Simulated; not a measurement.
# Au12Cd4, r2SCAN: a self-consistent calculation at fixed positions

Program: an electronic-structure code (development build), plane waves with its own PAW datasets. The cell is a known structure type with other elements put in, at an estimated volume, with no exact symmetry. It was generated, and needn't be a real material.

## Input

Lengths are in Å, energies in eV and positions fractional. Keys for the starting density, mixing and convergence are left out.

```yaml
crystal:
  lattice:
    - [0.00329948, 6.06766858, 0.00594109]
    - [9.07082839, -3.02891604, 0.00063655]
    - [-0.00242334, -0.00595023, -6.07958224]
  atoms:
    - { symbol: Au, position: [0.509643, 0.502604, 0.756505] }
    - { symbol: Au, position: [0.992071, 0.49811, 0.240519] }
    - { symbol: Au, position: [0.490083, 0.494436, 0.249891] }
    - { symbol: Au, position: [0.991877, 0.488598, 0.768161] }
    - { symbol: Cd, position: [0.348895, 0.719825, 0.007492] }
    - { symbol: Cd, position: [0.156018, 0.279523, 0.503375] }
    - { symbol: Cd, position: [0.626954, 0.268357, 0.98472] }
    - { symbol: Cd, position: [0.867975, 0.725874, 0.497135] }
    - { symbol: Au, position: [0.166024, 0.333378, 0.995766] }
    - { symbol: Au, position: [0.316811, 0.668662, 0.515835] }
    - { symbol: Au, position: [0.841134, 0.668455, 0.9963] }
    - { symbol: Au, position: [0.66015, 0.324262, 0.497304] }
    - { symbol: Au, position: [0.185748, 0.998203, 0.690398] }
    - { symbol: Au, position: [0.288766, 0.999886, 0.191243] }
    - { symbol: Au, position: [0.819463, 0.004723, 0.308601] }
    - { symbol: Au, position: [0.693609, 0.002765, 0.81964] }
kpoints:
  mp_grid: { grid: [3, 2, 3], shift: [0.0, 0.5, 0.5] }
magnetization:
  spin_polarized: false
scf:
  occupations: { method: fermi_dirac }
  lower_state_search: "off"
hamiltonian:
  pseudopotentials: { kind: paw }
  xc: r2scan
basis:
  ecutwfc: 500
```

## Result

- Free energy: -191031.8246 eV per cell, -11939.4890 eV per atom (its zero depends on the PAW datasets)
- Energy extrapolated to zero smearing: -191031.7396 eV per cell
- Valence electrons: 308
- k-points at the start of the run: 9
- Spin: not polarised

Electrons near each atom are the smooth valence density's integral over a sphere (radii in Å: Au 1.40, Cd 1.40). The spheres may overlap, only waves up to 11 Å⁻¹ are summed, and the values aren't ionic charges.

| Atom | Electrons |
|---|---|
| Au 1 | 18.06 |
| Au 2 | 18.06 |
| Au 3 | 18.02 |
| Au 4 | 18.12 |
| Cd 5 | 18.64 |
| Cd 6 | 18.65 |
| Cd 7 | 18.66 |
| Cd 8 | 18.62 |
| Au 9 | 18.05 |
| Au 10 | 17.90 |
| Au 11 | 18.00 |
| Au 12 | 17.92 |
| Au 13 | 17.63 |
| Au 14 | 17.63 |
| Au 15 | 17.63 |
| Au 16 | 17.63 |

Long-wave Fourier components of the smooth valence density, as the integral over the cell of the density times exp(-iG·r), in electrons:

| h k l | d, Å | Re | Im |
|---|---|---|---|
| 0 1 0 | 9.072 | -46.5 | -2.84 |
| 0 0 1 | 6.080 | 4.55 | 2.56 |
| 1 0 0 | 5.756 | 4.61 | -4.00 |
| 1 -1 0 | 5.753 | 0.79 | -4.77 |
| 0 1 -1 | 5.052 | -4.03 | 1.55 |
| 0 1 1 | 5.049 | -1.46 | -1.32 |
| 0 2 0 | 4.536 | 26.6 | 0.17 |
| 1 1 0 | 4.286 | 3.31 | 6.23 |
| 1 -2 0 | 4.281 | 1.54 | 1.23 |
| 1 0 -1 | 4.184 | -14.6 | 4.02 |
| 1 -1 -1 | 4.182 | -21.3 | 4.31 |
| 1 0 1 | 4.176 | -19.0 | -1.01 |
| 1 -1 1 | 4.175 | -22.1 | -0.59 |
| 0 2 -1 | 3.637 | 5.15 | 0.16 |

This state isn't known to be the ground state.
